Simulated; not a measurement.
# Cs2Y2Cd2Se6, PBE: a self-consistent calculation at fixed positions

Program: an electronic-structure code (development build), plane waves with its own PAW datasets. The cell is strained, with displaced atoms. It was generated, and needn't be a real material.

## Input

Lengths are in Å, energies in eV and positions fractional. Keys for the starting density, mixing and convergence are left out.

```yaml
crystal:
  lattice:
    - [4.206947, -0.008353, 0.019925]
    - [2.119061, -7.938165, 0.007843]
    - [-0.05201, -0.002965, -11.077634]
  atoms:
    - { symbol: Cs, position: [0.69439, 0.515145, 0.74321] }
    - { symbol: Cs, position: [0.213405, 0.487503, 0.257673] }
    - { symbol: "Y", position: [0.02247, 0.99111, 0.015275] }
    - { symbol: "Y", position: [0.029578, 0.015622, 0.510001] }
    - { symbol: Cd, position: [0.372, 0.073749, 0.763336] }
    - { symbol: Cd, position: [0.582133, 0.885045, 0.268403] }
    - { symbol: Se, position: [0.413522, 0.243253, 0.95723] }
    - { symbol: Se, position: [0.674261, 0.766071, 0.467704] }
    - { symbol: Se, position: [0.657149, 0.741853, 0.061169] }
    - { symbol: Se, position: [0.382668, 0.209293, 0.556] }
    - { symbol: Se, position: [0.0677, 0.86933, 0.786387] }
    - { symbol: Se, position: [0.860386, 0.148653, 0.26957] }
kpoints:
  mp_grid: { grid: [5, 3, 2], shift: [0.5, 0.0, 0.0] }
magnetization:
  spin_polarized: false
scf:
  occupations: { method: fermi_dirac }
  lower_state_search: "off"
hamiltonian:
  pseudopotentials: { kind: paw }
  xc: pbe
basis:
  ecutwfc: 420
```

## Result

- Free energy: -68377.0201 eV per cell, -5698.0850 eV per atom (its zero depends on the PAW datasets)
- Energy extrapolated to zero smearing: -68377.0201 eV per cell
- Valence electrons: 176
- k-points at the start of the run: 16
- Spin: not polarised

Electrons near each atom are the smooth valence density's integral over a sphere (radii in Å: Cs 1.40, Y 1.40, Cd 1.40, Se 1.40). The spheres may overlap, only waves up to 11 Å⁻¹ are summed, and the values aren't ionic charges.

| Atom | Electrons |
|---|---|
| Cs 1 | 6.69 |
| Cs 2 | 6.69 |
| Y 3 | 8.78 |
| Y 4 | 8.91 |
| Cd 5 | 18.94 |
| Cd 6 | 18.88 |
| Se 7 | 15.04 |
| Se 8 | 15.15 |
| Se 9 | 15.06 |
| Se 10 | 15.24 |
| Se 11 | 15.20 |
| Se 12 | 15.03 |

Long-wave Fourier components of the smooth valence density, as its integral over the cell times exp(-iG·r), in electrons:

| h k l | d, Å | Re | Im |
|---|---|---|---|
| 0 0 1 | 11.077 | -0.15 | -0.07 |
| 0 1 0 | 7.934 | 59.3 | 3.00 |
| 0 1 1 | 6.452 | 10.4 | 6.48 |
| 0 1 -1 | 6.448 | -17.3 | -3.25 |
| 0 0 2 | 5.539 | -10.2 | 7.94 |
| 0 1 2 | 4.543 | -13.7 | 6.41 |
| 0 1 -2 | 4.540 | -13.0 | -9.58 |
| 1 1 0 | 4.070 | -32.6 | -1.49 |
| 1 0 0 | 4.062 | -25.2 | 5.43 |
| 0 2 0 | 3.967 | -19.7 | -3.29 |
| 1 1 -1 | 3.832 | 10.8 | 1.36 |
| 1 0 -1 | 3.825 | -35.6 | -4.14 |
| 1 1 1 | 3.809 | 3.40 | 5.96 |
| 1 0 1 | 3.803 | 35.3 | -2.62 |

This state isn't known to be the ground state.
